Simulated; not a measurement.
# Br3I6N3Li18, PBE: a self-consistent calculation at fixed positions

Program: an electronic-structure code (development build), plane waves with its own PAW datasets. The cell is a slab in vacuum. It was generated, and needn't be a real material.

## Input

Lengths are in Å, energies in eV and positions fractional. Keys for the starting density, mixing and convergence are left out.

```yaml
crystal:
  lattice:
    - [6.54904, 0.0, 0.0]
    - [3.452793, -5.449948, 0.0]
    - [0.0, 0.0, 31.47193323]
  atoms:
    - { symbol: Br, position: [0.110066, 0.122561, 0.32228923] }
    - { symbol: Br, position: [0.418567, 0.45386, 0.4851092] }
    - { symbol: Br, position: [0.722067, 0.764273, 0.65027782] }
    - { symbol: I, position: [0.786127, 0.812544, 0.27856893] }
    - { symbol: I, position: [0.084209, 0.119778, 0.44946088] }
    - { symbol: I, position: [0.390636, 0.424915, 0.60760048] }
    - { symbol: I, position: [0.435441, 0.460366, 0.36775074] }
    - { symbol: I, position: [0.753292, 0.767857, 0.52709807] }
    - { symbol: I, position: [0.043992, 0.08686, 0.68914496] }
    - { symbol: "N", position: [0.777587, 0.786114, 0.40299293] }
    - { symbol: "N", position: [0.06333, 0.11546, 0.56712483] }
    - { symbol: "N", position: [0.380349, 0.404182, 0.72991809] }
    - { symbol: Li, position: [0.338939, 0.719944, 0.27008192] }
    - { symbol: Li, position: [0.635179, 0.045855, 0.43754397] }
    - { symbol: Li, position: [0.936966, 0.350998, 0.598824] }
    - { symbol: Li, position: [0.520963, 0.92084, 0.37650317] }
    - { symbol: Li, position: [0.821572, 0.230952, 0.53769415] }
    - { symbol: Li, position: [0.125137, 0.544638, 0.70252699] }
    - { symbol: Li, position: [0.892285, 0.549382, 0.37621906] }
    - { symbol: Li, position: [0.196741, 0.860432, 0.541214] }
    - { symbol: Li, position: [0.501776, 0.161365, 0.70320834] }
    - { symbol: Li, position: [0.709674, 0.329349, 0.2725419] }
    - { symbol: Li, position: [0.02096, 0.666719, 0.43313346] }
    - { symbol: Li, position: [0.325973, 0.957371, 0.59541904] }
    - { symbol: Li, position: [0.911265, 0.914826, 0.37543261] }
    - { symbol: Li, position: [0.204503, 0.230869, 0.53923943] }
    - { symbol: Li, position: [0.489626, 0.546151, 0.70182427] }
    - { symbol: Li, position: [0.333818, 0.351396, 0.27078197] }
    - { symbol: Li, position: [0.645864, 0.670448, 0.43216799] }
    - { symbol: Li, position: [0.950708, 0.977107, 0.59820589] }
kpoints:
  mp_grid: { grid: [3, 4, 1], shift: [0.0, 0.5, 0.0] }
magnetization:
  spin_polarized: false
scf:
  occupations: { method: fermi_dirac }
  lower_state_search: "off"
hamiltonian:
  pseudopotentials: { kind: paw }
  xc: pbe
efield:
  axis: 3
  dipole_correction: true
basis:
  ecutwfc: 420
```

## Result

- Free energy: -58279.5508 eV per cell, -1942.6517 eV per atom (its zero depends on the PAW datasets)
- Energy extrapolated to zero smearing: -58279.3428 eV per cell
- Valence electrons: 192
- k-points at the start of the run: 6
- Spin: not polarised

Electrons near each atom are the smooth valence density's integral over a sphere (radii in Å: Br 1.40, I 1.40, N 1.02, Li 1.40). The spheres may overlap, only waves up to 11 Å⁻¹ are summed, and the values aren't ionic charges.

| Atom | Electrons |
|---|---|
| Br 1 | 6.11 |
| Br 2 | 6.12 |
| Br 3 | 6.11 |
| I 4 | 15.09 |
| I 5 | 15.13 |
| I 6 | 15.12 |
| I 7 | 15.12 |
| I 8 | 15.13 |
| I 9 | 15.10 |
| N 10 | 5.22 |
| N 11 | 5.22 |
| N 12 | 4.70 |
| Li 13 | 2.49 |
| Li 14 | 3.31 |
| Li 15 | 3.78 |
| Li 16 | 3.71 |
| Li 17 | 3.78 |
| Li 18 | 3.50 |
| Li 19 | 4.12 |
| Li 20 | 3.89 |
| Li 21 | 3.80 |
| Li 22 | 2.51 |
| Li 23 | 3.74 |
| Li 24 | 3.54 |
| Li 25 | 3.42 |
| Li 26 | 3.50 |
| Li 27 | 3.38 |
| Li 28 | 2.46 |
| Li 29 | 3.60 |
| Li 30 | 3.44 |

Long-wave Fourier components of the smooth valence density, as its integral over the cell times exp(-iG·r), in electrons:

| h k l | d, Å | Re | Im |
|---|---|---|---|
| 0 0 1 | 31.472 | -124 | -5.19 |
| 0 0 2 | 15.736 | 5.25 | -0.94 |
| 0 0 3 | 10.491 | 36.3 | 5.81 |
| 0 0 4 | 7.868 | -1.83 | 1.23 |
| 0 0 5 | 6.294 | -15.7 | -4.94 |
| 1 1 0 | 5.694 | 3.56 | 9.03 |
| 1 1 1 | 5.603 | 5.73 | 12.5 |
| 1 1 -1 | 5.603 | -8.41 | -12.2 |
| 1 0 0 | 5.532 | 6.38 | 1.33 |
| 0 1 0 | 5.450 | 3.95 | -0.55 |
| 1 0 1 | 5.449 | 12.2 | 4.48 |
| 1 0 -1 | 5.449 | -23.5 | -4.54 |
| 0 1 1 | 5.370 | 15.7 | 1.99 |
| 0 1 -1 | 5.370 | -21.9 | 0.44 |

This state isn't known to be the ground state.
